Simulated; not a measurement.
# Si2Se2Zr2, r2SCAN: a self-consistent calculation at fixed positions

Program: an electronic-structure code (development build), plane waves with its own PAW datasets. The cell matches entry 9008350 of the Crystallography Open Database, at 1.020 times its volume per atom.

## Input

Lengths are in Å, energies in eV and positions fractional. Keys for the starting density, mixing and convergence are left out.

```yaml
crystal:
  lattice:
    - [3.647998, 0.0, 0.0]
    - [0.0, 3.647998, 0.0]
    - [0.0, 0.0, 8.415361]
  atoms:
    - { symbol: Si, position: [0.0, 0.0, 0.0] }
    - { symbol: Si, position: [0.5, 0.5, 0.0] }
    - { symbol: Se, position: [0.5, 0.0, 0.6219] }
    - { symbol: Se, position: [0.0, 0.5, 0.3781] }
    - { symbol: Zr, position: [0.5, 0.0, 0.2574] }
    - { symbol: Zr, position: [0.0, 0.5, 0.7426] }
kpoints:
  mp_grid: { grid: [5, 5, 2], shift: [0.0, 0.0, 0.5] }
magnetization:
  spin_polarized: false
scf:
  occupations: { method: fermi_dirac }
  lower_state_search: "off"
hamiltonian:
  pseudopotentials: { kind: paw }
  xc: r2scan
basis:
  ecutwfc: 500
```

## Result

- Free energy: -20631.6319 eV per cell, -3438.6053 eV per atom (its zero depends on the PAW datasets)
- Energy extrapolated to zero smearing: -20631.6026 eV per cell
- Valence electrons: 64
- k-points at the start of the run: 6
- Spin: not polarised

Electrons near each atom are the smooth valence density's integral over a sphere (radii in Å: Si 1.40, Se 1.40, Zr 1.40). The spheres may overlap, only waves up to 11 Å⁻¹ are summed, and the values aren't ionic charges.

| Atom | Electrons |
|---|---|
| Si 1 | 3.51 |
| Si 2 | 3.51 |
| Se 3 | 15.23 |
| Se 4 | 15.23 |
| Zr 5 | 10.01 |
| Zr 6 | 10.01 |

Long-wave Fourier components of the smooth valence density, as its integral over the cell times exp(-iG·r), in electrons:

| h k l | d, Å | Re | Im |
|---|---|---|---|
| 0 0 1 | 8.415 | -15.9 | 0.00 |
| 0 0 2 | 4.208 | -10.8 | 0.00 |
| 0 1 1 | 3.347 | 0.00 | 2.95 |
| 0 1 -1 | 3.347 | 0.00 | -2.95 |
| 1 0 1 | 3.347 | 0.00 | -2.95 |
| 1 0 -1 | 3.347 | 0.00 | 2.95 |
| 0 0 3 | 2.805 | 16.8 | 0.00 |
| 0 1 2 | 2.756 | 0.00 | -19.7 |
| 0 1 -2 | 2.756 | 0.00 | 19.7 |
| 1 0 2 | 2.756 | 0.00 | 19.7 |
| 1 0 -2 | 2.756 | 0.00 | -19.7 |
| 1 1 0 | 2.579 | -28.0 | 0.00 |
| 1 -1 0 | 2.579 | -28.0 | 0.00 |
| 1 1 1 | 2.466 | 15.0 | 0.00 |

This state isn't known to be the ground state.
